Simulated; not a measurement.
# I4O12Li4V2F12Rb4Tl2, PBEsol: a self-consistent calculation at fixed positions

Program: an electronic-structure code (development build), plane waves with its own PAW datasets. The cell is a stack of two films. It was generated, and needn't be a real material.

## Input

Lengths are in Å, energies in eV and positions fractional. Keys for the starting density, mixing and convergence are left out.

```yaml
crystal:
  lattice:
    - [5.857833, 0.056315, -0.158238]
    - [2.977685, 5.274941, -0.129716]
    - [-0.578966, -0.213764, 22.518462]
  atoms:
    - { symbol: I, position: [0.569391, 0.131752, 0.176561] }
    - { symbol: I, position: [0.555424, 0.131853, 0.375092] }
    - { symbol: I, position: [0.910554, 0.439506, 0.074151] }
    - { symbol: I, position: [0.902642, 0.46537, 0.272947] }
    - { symbol: O, position: [0.565172, 0.439361, 0.124146] }
    - { symbol: O, position: [0.540119, 0.473587, 0.324491] }
    - { symbol: O, position: [0.563673, 0.788243, 0.029272] }
    - { symbol: O, position: [0.568245, 0.790196, 0.224304] }
    - { symbol: O, position: [0.248218, 0.106423, 0.12174] }
    - { symbol: O, position: [0.252997, 0.115734, 0.323116] }
    - { symbol: O, position: [0.908831, 0.121979, 0.027366] }
    - { symbol: O, position: [0.894463, 0.112241, 0.224734] }
    - { symbol: O, position: [0.883369, 0.800996, 0.123723] }
    - { symbol: O, position: [0.879518, 0.81691, 0.320906] }
    - { symbol: O, position: [0.238467, 0.457932, 0.023496] }
    - { symbol: O, position: [0.241904, 0.465266, 0.229977] }
    - { symbol: Li, position: [0.220124, 0.777139, 0.174873] }
    - { symbol: Li, position: [0.225482, 0.791195, 0.377404] }
    - { symbol: Li, position: [0.230494, 0.791012, 0.070869] }
    - { symbol: Li, position: [0.24285, 0.797442, 0.273597] }
    - { symbol: V, position: [0.896316, 0.537238, 0.458036] }
    - { symbol: V, position: [0.214912, 0.881178, 0.740477] }
    - { symbol: F, position: [0.319707, 0.037242, 0.679381] }
    - { symbol: F, position: [0.684983, 0.356293, 0.959537] }
    - { symbol: F, position: [0.727349, 0.818801, 0.516053] }
    - { symbol: F, position: [0.075327, 0.160264, 0.798581] }
    - { symbol: F, position: [0.737981, 0.394815, 0.511354] }
    - { symbol: F, position: [0.077655, 0.739639, 0.79896] }
    - { symbol: F, position: [0.344704, 0.589296, 0.680272] }
    - { symbol: F, position: [0.700127, 0.925609, 0.962383] }
    - { symbol: F, position: [0.176683, 0.396837, 0.521408] }
    - { symbol: F, position: [0.478502, 0.744788, 0.797214] }
    - { symbol: F, position: [0.924971, 0.016697, 0.676149] }
    - { symbol: F, position: [0.249296, 0.355423, 0.959751] }
    - { symbol: Rb, position: [0.215146, 0.870843, 0.526046] }
    - { symbol: Rb, position: [0.555937, 0.194647, 0.808362] }
    - { symbol: Rb, position: [0.895345, 0.530608, 0.664336] }
    - { symbol: Rb, position: [0.209276, 0.880591, 0.952468] }
    - { symbol: Tl, position: [0.562082, 0.190879, 0.597066] }
    - { symbol: Tl, position: [0.879418, 0.549108, 0.879119] }
kpoints:
  mp_grid: { grid: [4, 4, 1], shift: [0.0, 0.0, 0.5] }
magnetization:
  spin_polarized: false
scf:
  occupations: { method: fermi_dirac }
  lower_state_search: "off"
hamiltonian:
  pseudopotentials: { kind: paw }
  xc: pbesol
basis:
  ecutwfc: 420
```

## Result

- Free energy: -88085.3522 eV per cell, -2202.1338 eV per atom (its zero depends on the PAW datasets)
- Energy extrapolated to zero smearing: -88084.8050 eV per cell
- Valence electrons: 324
- k-points at the start of the run: 10
- Spin: not polarised

Electrons near each atom are the smooth valence density's integral over a sphere (radii in Å: I 1.40, O 0.95, Li 1.40, V 1.40, F 0.96, Rb 1.40, Tl 1.40). The spheres may overlap, only waves up to 11 Å⁻¹ are summed, and the values aren't ionic charges.

| Atom | Electrons |
|---|---|
| I 1 | 14.75 |
| I 2 | 14.89 |
| I 3 | 14.70 |
| I 4 | 14.67 |
| O 5 | 5.44 |
| O 6 | 5.42 |
| O 7 | 5.32 |
| O 8 | 5.45 |
| O 9 | 5.47 |
| O 10 | 5.49 |
| O 11 | 5.38 |
| O 12 | 5.52 |
| O 13 | 5.45 |
| O 14 | 5.44 |
| O 15 | 5.40 |
| O 16 | 5.47 |
| Li 17 | 2.79 |
| Li 18 | 2.52 |
| Li 19 | 2.83 |
| Li 20 | 2.91 |
| V 21 | 12.01 |
| V 22 | 12.85 |
| F 23 | 6.67 |
| F 24 | 6.53 |
| F 25 | 6.67 |
| F 26 | 6.68 |
| F 27 | 6.65 |
| F 28 | 6.66 |
| F 29 | 6.66 |
| F 30 | 6.52 |
| F 31 | 6.67 |
| F 32 | 6.71 |
| F 33 | 6.68 |
| F 34 | 6.59 |
| Rb 35 | 7.45 |
| Rb 36 | 7.44 |
| Rb 37 | 7.45 |
| Rb 38 | 7.56 |
| Tl 39 | 11.14 |
| Tl 40 | 11.14 |

Long-wave Fourier components of the smooth valence density, as its integral over the cell times exp(-iG·r), in electrons:

| h k l | d, Å | Re | Im |
|---|---|---|---|
| 0 0 1 | 22.492 | 15.6 | -17.7 |
| 0 0 2 | 11.246 | -12.2 | -13.5 |
| 0 0 3 | 7.497 | 6.30 | -3.61 |
| 0 0 4 | 5.623 | 28.1 | -9.60 |
| 0 1 0 | 5.245 | -5.96 | -10.9 |
| 1 1 0 | 5.150 | -19.7 | -2.88 |
| 0 1 -1 | 5.129 | 16.4 | -12.6 |
| 0 1 1 | 5.088 | -24.1 | 13.4 |
| 1 1 -1 | 5.081 | -6.69 | -34.8 |
| 1 0 0 | 5.071 | 7.95 | 14.2 |
| 1 0 -1 | 4.986 | -19.2 | -9.21 |
| 1 1 1 | 4.961 | 16.2 | 14.4 |
| 1 0 1 | 4.909 | 35.4 | 7.02 |
| 0 1 -2 | 4.788 | -15.1 | -1.24 |

This state isn't known to be the ground state.
